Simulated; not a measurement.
# Ce2Pt6, r2SCAN: a self-consistent calculation at fixed positions

Program: an electronic-structure code (development build), plane waves with its own PAW datasets. The cell is strained, with displaced atoms. It was generated, and needn't be a real material.

## Input

Lengths are in Å, energies in eV and positions fractional. Keys for the starting density, mixing and convergence are left out.

```yaml
crystal:
  lattice:
    - [8.322708, 0.034294, 0.129354]
    - [0.017147, 4.223022, 0.006489]
    - [0.064677, 0.006489, 4.108078]
  atoms:
    - { symbol: Ce, position: [0.002599, 0.006281, 0.001137] }
    - { symbol: Ce, position: [0.493684, 0.002531, 0.005929] }
    - { symbol: Pt, position: [0.994929, 0.480989, 0.499295] }
    - { symbol: Pt, position: [0.499464, 0.497627, 0.51398] }
    - { symbol: Pt, position: [0.255379, 0.983507, 0.475511] }
    - { symbol: Pt, position: [0.763209, 0.011303, 0.499504] }
    - { symbol: Pt, position: [0.244906, 0.489405, 0.998272] }
    - { symbol: Pt, position: [0.755759, 0.513011, 0.014009] }
kpoints:
  mp_grid: { grid: [2, 4, 5], shift: [0.5, 0.0, 0.0] }
magnetization:
  spin_polarized: true
scf:
  occupations: { method: fermi_dirac, width: 0.1403 }
hamiltonian:
  pseudopotentials: { kind: paw }
  xc: r2scan
basis:
  ecutwfc: 500
```

## Result

- Free energy: -88408.1161 eV per cell, -11051.0145 eV per atom (its zero depends on the PAW datasets)
- Energy extrapolated to zero smearing: -88407.9172 eV per cell
- Valence electrons: 132
- k-points at the start of the run: 20
- Spin: collinear
- Total spin moment of the cell: about 0.1 μB

Electrons near each atom are the smooth valence density's integral over a sphere (radii in Å: Ce 1.40, Pt 1.40). The spheres may overlap, only waves up to 11 Å⁻¹ are summed, and the values aren't ionic charges. The spin moments are the program's own, from other spheres that don't overlap.

| Atom | Electrons | Spin moment, μB |
|---|---|---|
| Ce 1 | 9.53 | 0.01 |
| Ce 2 | 9.48 | 0.09 |
| Pt 3 | 17.06 | 0.00 |
| Pt 4 | 17.01 | 0.00 |
| Pt 5 | 17.06 | 0.00 |
| Pt 6 | 17.03 | 0.00 |
| Pt 7 | 17.04 | 0.00 |
| Pt 8 | 17.01 | 0.00 |

Long-wave Fourier components of the smooth valence density, as its integral over the cell times exp(-iG·r), in electrons:

| h k l | d, Å | Re | Im |
|---|---|---|---|
| 1 0 0 | 8.319 | 1.97 | -0.15 |
| 0 1 0 | 4.223 | -13.4 | -1.61 |
| 2 0 0 | 4.160 | -13.2 | 4.63 |
| 0 0 1 | 4.107 | -13.3 | -2.37 |
| 1 1 0 | 3.778 | 0.23 | -2.33 |
| 1 -1 0 | 3.753 | -0.49 | 0.93 |
| 1 0 1 | 3.729 | -0.46 | -1.86 |
| 1 0 -1 | 3.638 | 0.89 | 0.11 |
| 2 1 0 | 2.975 | -12.5 | -0.32 |
| 2 0 1 | 2.969 | -12.7 | 0.26 |
| 2 -1 0 | 2.951 | -12.5 | 4.12 |
| 0 1 1 | 2.948 | -12.3 | -0.95 |
| 0 1 -1 | 2.940 | -12.8 | 2.98 |
| 2 0 -1 | 2.878 | -13.0 | -6.01 |

This state isn't known to be the ground state. An open f shell has many self-consistent states, and a run often ends in a higher one.
